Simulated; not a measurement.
# Ge2O8Ni4, PBE: a self-consistent calculation at fixed positions

Program: an electronic-structure code (development build), plane waves with its own PAW datasets. The cell is a known structure type with other elements put in, then strained and with its atoms displaced. It was generated, and needn't be a real material.

## Input

Lengths are in Å, energies in eV and positions fractional. Keys for the starting density, mixing and convergence are left out.

```yaml
crystal:
  lattice:
    - [-0.156797, 4.03074, 4.19422]
    - [3.826488, 0.013106, 4.024316]
    - [3.954837, 3.989185, -0.115242]
  atoms:
    - { symbol: Ge, position: [0.036646, 0.961643, 0.002611] }
    - { symbol: Ge, position: [0.236297, 0.253875, 0.25205] }
    - { symbol: O, position: [0.364591, 0.381137, 0.393435] }
    - { symbol: O, position: [0.39316, 0.875332, 0.851507] }
    - { symbol: O, position: [0.384346, 0.351449, 0.869311] }
    - { symbol: O, position: [0.885217, 0.357254, 0.881993] }
    - { symbol: O, position: [0.881349, 0.361809, 0.368835] }
    - { symbol: O, position: [0.876367, 0.877498, 0.872154] }
    - { symbol: O, position: [0.37547, 0.882319, 0.371368] }
    - { symbol: O, position: [0.87557, 0.885616, 0.378484] }
    - { symbol: Ni, position: [0.606644, 0.613157, 0.65281] }
    - { symbol: Ni, position: [0.110904, 0.633966, 0.63074] }
    - { symbol: Ni, position: [0.620603, 0.622478, 0.140544] }
    - { symbol: Ni, position: [0.614751, 0.126383, 0.644219] }
kpoints:
  mp_grid: { grid: [4, 4, 4], shift: [0.5, 0.5, 0.0] }
magnetization:
  spin_polarized: false
scf:
  occupations: { method: fermi_dirac }
  lower_state_search: "off"
hamiltonian:
  pseudopotentials: { kind: paw }
  xc: pbe
basis:
  ecutwfc: 420
```

## Result

- Free energy: -36479.3316 eV per cell, -2605.6665 eV per atom (its zero depends on the PAW datasets)
- Energy extrapolated to zero smearing: -36479.0431 eV per cell
- Valence electrons: 148
- k-points at the start of the run: 32
- Spin: not polarised

Electrons near each atom are the smooth valence density's integral over a sphere (radii in Å: Ge 1.40, O 0.95, Ni 1.38). The spheres may overlap, only waves up to 11 Å⁻¹ are summed, and the values aren't ionic charges.

| Atom | Electrons |
|---|---|
| Ge 1 | 14.87 |
| Ge 2 | 14.99 |
| O 3 | 5.74 |
| O 4 | 5.83 |
| O 5 | 5.79 |
| O 6 | 5.73 |
| O 7 | 5.79 |
| O 8 | 5.80 |
| O 9 | 5.84 |
| O 10 | 5.73 |
| Ni 11 | 18.05 |
| Ni 12 | 18.13 |
| Ni 13 | 17.95 |
| Ni 14 | 18.43 |

Long-wave Fourier components of the smooth valence density, as its integral over the cell times exp(-iG·r), in electrons:

| h k l | d, Å | Re | Im |
|---|---|---|---|
| 1 0 0 | 4.808 | -11.3 | 6.89 |
| 0 0 1 | 4.743 | -9.05 | 13.8 |
| 1 1 1 | 4.568 | -13.9 | -10.4 |
| 0 1 0 | 4.550 | -10.1 | 11.3 |
| 1 1 0 | 4.159 | 1.73 | -0.35 |
| 1 0 1 | 4.003 | -1.20 | -3.44 |
| 0 1 1 | 3.962 | 0.14 | 2.67 |
| 1 0 -1 | 2.974 | 18.1 | 4.25 |
| 2 1 1 | 2.903 | 18.4 | -4.31 |
| 0 1 -1 | 2.865 | 17.9 | 1.36 |
| 1 -1 0 | 2.825 | 17.4 | -3.87 |
| 1 1 2 | 2.807 | 18.4 | 2.95 |
| 1 2 1 | 2.773 | 17.7 | 2.60 |
| 2 1 0 | 2.549 | 22.5 | 28.4 |

This state isn't known to be the ground state.
